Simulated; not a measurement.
# Ta2O7SrLi2, LDA: a self-consistent calculation at fixed positions

Program: an electronic-structure code (development build), plane waves with its own PAW datasets. The cell is a slab in vacuum. It was generated, and needn't be a real material.

## Input

Lengths are in Å, energies in eV and positions fractional. Keys for the starting density, mixing and convergence are left out.

```yaml
crystal:
  lattice:
    - [3.97144, 0.0, 0.0]
    - [0.073709, -3.95871, 0.0]
    - [0.0, 0.0, 21.46960267]
  atoms:
    - { symbol: Ta, position: [0.697546, 0.675623, 0.52762657] }
    - { symbol: Ta, position: [0.669869, 0.67154, 0.32928842] }
    - { symbol: O, position: [0.698554, 0.669447, 0.61634924] }
    - { symbol: O, position: [0.197821, 0.168495, 0.67071158] }
    - { symbol: O, position: [0.163851, 0.668764, 0.34321629] }
    - { symbol: O, position: [0.668467, 0.165236, 0.34011147] }
    - { symbol: O, position: [0.18392, 0.667521, 0.51553708] }
    - { symbol: O, position: [0.671412, 0.173073, 0.51634318] }
    - { symbol: Sr, position: [0.180546, 0.161107, 0.42862689] }
    - { symbol: O, position: [0.681111, 0.663644, 0.42731959] }
    - { symbol: Li, position: [0.709866, 0.177364, 0.64331917] }
    - { symbol: Li, position: [0.194947, 0.67381, 0.64422591] }
kpoints:
  mp_grid: { grid: [5, 5, 1], shift: [0.0, 0.5, 0.0] }
magnetization:
  spin_polarized: false
scf:
  occupations: { method: fermi_dirac }
hamiltonian:
  pseudopotentials: { kind: paw }
  xc: lda
basis:
  ecutwfc: 420
efield:
  axis: 3
  dipole_correction: true
```

## Result

- Free energy: -27109.7333 eV per cell, -2259.1444 eV per atom (its zero depends on the PAW datasets)
- Energy extrapolated to zero smearing: -27109.5948 eV per cell
- Valence electrons: 84
- k-points at the start of the run: 13
- Spin: not polarised

Electrons near each atom are the smooth valence density's integral over a sphere (radii in Å: Ta 1.40, O 0.95, Sr 1.40, Li 1.40). The spheres may overlap, only waves up to 11 Å⁻¹ are summed, and the values aren't ionic charges.

| Atom | Electrons |
|---|---|
| Ta 1 | 11.88 |
| Ta 2 | 11.54 |
| O 3 | 5.67 |
| O 4 | 5.41 |
| O 5 | 5.72 |
| O 6 | 5.73 |
| O 7 | 5.75 |
| O 8 | 5.75 |
| Sr 9 | 8.06 |
| O 10 | 5.66 |
| Li 11 | 3.17 |
| Li 12 | 3.16 |

Long-wave Fourier components of the smooth valence density, as its integral over the cell times exp(-iG·r), in electrons:

| h k l | d, Å | Re | Im |
|---|---|---|---|
| 0 0 1 | 21.470 | -62.2 | -10.8 |
| 0 0 2 | 10.735 | 17.0 | 10.0 |
| 0 0 3 | 7.157 | 12.7 | 0.49 |
| 0 0 4 | 5.367 | -8.79 | -9.26 |
| 0 0 5 | 4.294 | -13.2 | 8.73 |
| 1 0 0 | 3.971 | -6.22 | 14.1 |
| 0 1 0 | 3.959 | -7.08 | 13.8 |
| 1 0 1 | 3.905 | 10.4 | -8.21 |
| 1 0 -1 | 3.905 | -1.05 | -14.6 |
| 0 1 1 | 3.893 | 11.5 | -8.20 |
| 0 1 -1 | 3.893 | 0.05 | -14.1 |
| 1 0 2 | 3.724 | -3.54 | 3.82 |
| 1 0 -2 | 3.724 | 0.45 | 7.42 |
| 0 1 2 | 3.714 | -5.45 | 4.28 |

This state isn't known to be the ground state.
